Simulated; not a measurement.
# C2SnNH5, a composed functional: a self-consistent calculation at fixed positions

Program: an electronic-structure code (development build), plane waves with its own PAW datasets. The system is an isolated atom, molecule or cluster in a periodic box.

## Input

Lengths are in Å, energies in eV and positions fractional. Keys for the starting density, mixing and convergence are left out.

```yaml
crystal:
  lattice:
    - [15.339452, 0.0, 0.0]
    - [0.0, 11.221856, 0.0]
    - [0.0, 0.0, 13.767103]
  atoms:
    - { symbol: C, position: [0.583617779, 0.471770471, 0.456759822] }
    - { symbol: Sn, position: [0.484720001, 0.478208654, 0.509199174] }
    - { symbol: C, position: [0.359819766, 0.488277808, 0.576460313] }
    - { symbol: "N", position: [0.6694094, 0.469886559, 0.419110363] }
    - { symbol: H, position: [0.331819976, 0.573360707, 0.570838778] }
    - { symbol: H, position: [0.357181215, 0.461368469, 0.652237311] }
    - { symbol: H, position: [0.312115766, 0.426639293, 0.536919462] }
    - { symbol: H, position: [0.687884234, 0.557365865, 0.402149248] }
    - { symbol: H, position: [0.660187535, 0.438765445, 0.347762689] }
kpoints:
  mp_grid: { grid: [1, 1, 1], shift: [0.0, 0.0, 0.0] }
magnetization:
  spin_polarized: false
scf:
  occupations: { method: cold, width: 0.0107 }
  lower_state_search: "off"
hamiltonian:
  pseudopotentials: { kind: paw }
  xc: { exchange: r2scan, correlation: pbesol }
basis:
  ecutwfc: 500
```

## Result

- Free energy: -7013.2656 eV per cell, -779.2517 eV per atom (its zero depends on the PAW datasets)
- Energy extrapolated to zero smearing: -7013.2656 eV per cell
- Valence electrons: 32
- k-points at the start of the run: 1
- Spin: not polarised

Electrons near each atom are the smooth valence density's integral over a sphere (radii in Å: C 1.06, Sn 1.40, N 1.02, H 0.66). The spheres may overlap, only waves up to 11 Å⁻¹ are summed, and the values aren't ionic charges.

| Atom | Electrons |
|---|---|
| C 1 | 4.36 |
| Sn 2 | 12.95 |
| C 3 | 4.39 |
| N 4 | 5.43 |
| H 5 | 0.93 |
| H 6 | 0.88 |
| H 7 | 0.81 |
| H 8 | 0.92 |
| H 9 | 0.91 |

Long-wave Fourier components of the smooth valence density, as its integral over the cell times exp(-iG·r), in electrons:

| h k l | d, Å | Re | Im |
|---|---|---|---|
| 1 0 0 | 15.339 | -24.3 | 1.32 |
| 0 0 1 | 13.767 | -28.9 | -0.77 |
| 0 1 0 | 11.222 | -30.1 | -4.04 |
| 1 0 1 | 10.246 | 28.5 | -0.96 |
| 1 0 -1 | 10.246 | 16.1 | -1.03 |
| 1 1 0 | 9.057 | 23.5 | 1.87 |
| 1 -1 0 | 9.057 | 22.2 | -4.39 |
| 0 1 1 | 8.698 | 26.8 | 4.32 |
| 0 1 -1 | 8.698 | 27.5 | 2.91 |
| 2 0 0 | 7.670 | 8.82 | -0.44 |
| 1 1 1 | 7.566 | -27.2 | -2.64 |
| 1 1 -1 | 7.566 | -15.9 | -1.15 |
| 1 -1 1 | 7.566 | -26.5 | 4.54 |
| 1 -1 -1 | 7.566 | -14.5 | 3.11 |

This state isn't known to be the ground state.
